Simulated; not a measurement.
# LiCs2F6Ga, a composed functional: a self-consistent calculation at fixed positions

Program: an electronic-structure code (development build), plane waves with its own PAW datasets. The cell is strained, with displaced atoms. It was generated, and needn't be a real material.

## Input

Lengths are in Å, energies in eV and positions fractional. Keys for the starting density, mixing and convergence are left out.

```yaml
crystal:
  lattice:
    - [3.163798, 5.497916, 0.00447]
    - [-3.160575, 5.496056, -0.006022]
    - [0.00854, -0.000729, 5.158963]
  atoms:
    - { symbol: Li, position: [0.969129, 0.022543, 0.485968] }
    - { symbol: Cs, position: [0.328325, 0.346685, 0.281372] }
    - { symbol: Cs, position: [0.658373, 0.662737, 0.73743] }
    - { symbol: F, position: [0.157143, 0.128963, 0.778343] }
    - { symbol: F, position: [0.72061, 0.137423, 0.793647] }
    - { symbol: F, position: [0.143328, 0.707755, 0.750269] }
    - { symbol: F, position: [0.295757, 0.868824, 0.227338] }
    - { symbol: F, position: [0.840831, 0.856388, 0.240927] }
    - { symbol: F, position: [0.847601, 0.288428, 0.241448] }
    - { symbol: Ga, position: [0.991931, 0.98062, 0.005055] }
kpoints:
  mp_grid: { grid: [4, 4, 4], shift: [0.5, 0.0, 0.0] }
magnetization:
  spin_polarized: false
scf:
  occupations: { method: fermi_dirac, width: 0.0911 }
  lower_state_search: "off"
hamiltonian:
  pseudopotentials: { kind: paw }
  xc:
    exchange: { pbe: { weight: 1.0, kappa: 1.186, mu: 0.191 } }
    correlation: pbe
basis:
  ecutwfc: 420
```

## Result

- Free energy: -20124.5750 eV per cell, -2012.4575 eV per atom (its zero depends on the PAW datasets)
- Energy extrapolated to zero smearing: -20124.5750 eV per cell
- Valence electrons: 76
- k-points at the start of the run: 32
- Spin: not polarised

Electrons near each atom are the smooth valence density's integral over a sphere (radii in Å: Li 1.40, Cs 1.40, F 0.96, Ga 1.40). The spheres may overlap, only waves up to 11 Å⁻¹ are summed, and the values aren't ionic charges.

| Atom | Electrons |
|---|---|
| Li 1 | 3.25 |
| Cs 2 | 6.70 |
| Cs 3 | 6.69 |
| F 4 | 6.68 |
| F 5 | 6.73 |
| F 6 | 6.69 |
| F 7 | 6.68 |
| F 8 | 6.70 |
| F 9 | 6.70 |
| Ga 10 | 12.61 |

Long-wave Fourier components of the smooth valence density, as its integral over the cell times exp(-iG·r), in electrons:

| h k l | d, Å | Re | Im |
|---|---|---|---|
| 1 1 0 | 5.497 | 20.0 | 1.46 |
| 1 0 0 | 5.483 | 19.2 | 1.12 |
| 0 1 0 | 5.481 | 20.8 | 1.37 |
| 0 0 1 | 5.159 | 11.6 | -0.71 |
| 1 0 1 | 3.763 | 9.80 | 1.14 |
| 1 1 -1 | 3.762 | 9.35 | 0.33 |
| 0 1 -1 | 3.762 | 12.0 | 0.81 |
| 1 1 1 | 3.761 | 9.67 | 1.07 |
| 1 0 -1 | 3.752 | 7.80 | 0.89 |
| 0 1 1 | 3.751 | 9.94 | 0.07 |
| 2 1 0 | 3.172 | 7.41 | 4.28 |
| 1 2 0 | 3.170 | 7.90 | -0.22 |
| 1 -1 0 | 3.162 | 8.27 | 0.15 |
| 2 2 0 | 2.748 | -7.94 | 2.41 |

This state isn't known to be the ground state.
